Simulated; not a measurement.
# Tb4I4Br4, r2SCAN: a self-consistent calculation at fixed positions

Program: an electronic-structure code (development build), plane waves with its own PAW datasets. The cell is a known structure type with other elements put in, then strained and with its atoms displaced. It was generated, and needn't be a real material.

## Input

Lengths are in Å, energies in eV and positions fractional. Keys for the starting density, mixing and convergence are left out.

```yaml
crystal:
  lattice:
    - [8.08383, 0.03233, 0.026814]
    - [0.018305, 4.582005, 0.020644]
    - [0.031383, 0.042673, 9.483575]
  atoms:
    - { symbol: Tb, position: [0.730117, 0.749276, 0.377807] }
    - { symbol: Tb, position: [0.779623, 0.224548, 0.851401] }
    - { symbol: Tb, position: [0.225284, 0.758938, 0.123748] }
    - { symbol: Tb, position: [0.297499, 0.249728, 0.637945] }
    - { symbol: I, position: [0.023163, 0.248822, 0.316736] }
    - { symbol: I, position: [0.46618, 0.75602, 0.845654] }
    - { symbol: I, position: [0.510637, 0.209585, 0.169942] }
    - { symbol: I, position: [0.99321, 0.759416, 0.669127] }
    - { symbol: Br, position: [0.638171, 0.261486, 0.541209] }
    - { symbol: Br, position: [0.865045, 0.726345, 0.061866] }
    - { symbol: Br, position: [0.151229, 0.198007, 0.932084] }
    - { symbol: Br, position: [0.353082, 0.734677, 0.41299] }
kpoints:
  mp_grid: { grid: [3, 4, 2], shift: [0.5, 0.0, 0.5] }
magnetization:
  spin_polarized: false
scf:
  occupations: { method: fermi_dirac }
hamiltonian:
  pseudopotentials: { kind: paw }
  xc: r2scan
basis:
  ecutwfc: 500
```

## Result

- Free energy: -81110.0618 eV per cell, -6759.1718 eV per atom (its zero depends on the PAW datasets)
- Energy extrapolated to zero smearing: -81109.5811 eV per cell
- Valence electrons: 172
- k-points at the start of the run: 12
- Spin: not polarised

Electrons near each atom are the smooth valence density's integral over a sphere (radii in Å: Tb 1.40, I 1.40, Br 1.40). The spheres may overlap, only waves up to 11 Å⁻¹ are summed, and the values aren't ionic charges.

| Atom | Electrons |
|---|---|
| Tb 1 | 16.83 |
| Tb 2 | 16.79 |
| Tb 3 | 16.86 |
| Tb 4 | 16.82 |
| I 5 | 15.19 |
| I 6 | 15.18 |
| I 7 | 15.19 |
| I 8 | 15.18 |
| Br 9 | 6.25 |
| Br 10 | 6.19 |
| Br 11 | 6.25 |
| Br 12 | 6.20 |

Long-wave Fourier components of the smooth valence density, as its integral over the cell times exp(-iG·r), in electrons:

| h k l | d, Å | Re | Im |
|---|---|---|---|
| 0 0 1 | 9.483 | 1.54 | 0.03 |
| 1 0 0 | 8.084 | -1.19 | -3.96 |
| 1 0 1 | 6.172 | -7.31 | -5.05 |
| 1 0 -1 | 6.132 | -7.16 | -4.53 |
| 0 0 2 | 4.742 | -21.0 | 1.51 |
| 0 1 0 | 4.582 | 7.96 | 0.73 |
| 0 1 1 | 4.140 | 9.52 | 2.19 |
| 0 1 -1 | 4.111 | -0.04 | 1.24 |
| 1 0 2 | 4.102 | -43.4 | 0.47 |
| 1 0 -2 | 4.078 | 35.7 | 1.87 |
| 2 0 0 | 4.042 | -6.99 | 6.35 |
| 1 1 0 | 4.000 | -0.01 | 2.52 |
| 1 -1 0 | 3.973 | -2.76 | -2.63 |
| 2 0 1 | 3.727 | -17.0 | -0.78 |

This state isn't known to be the ground state.
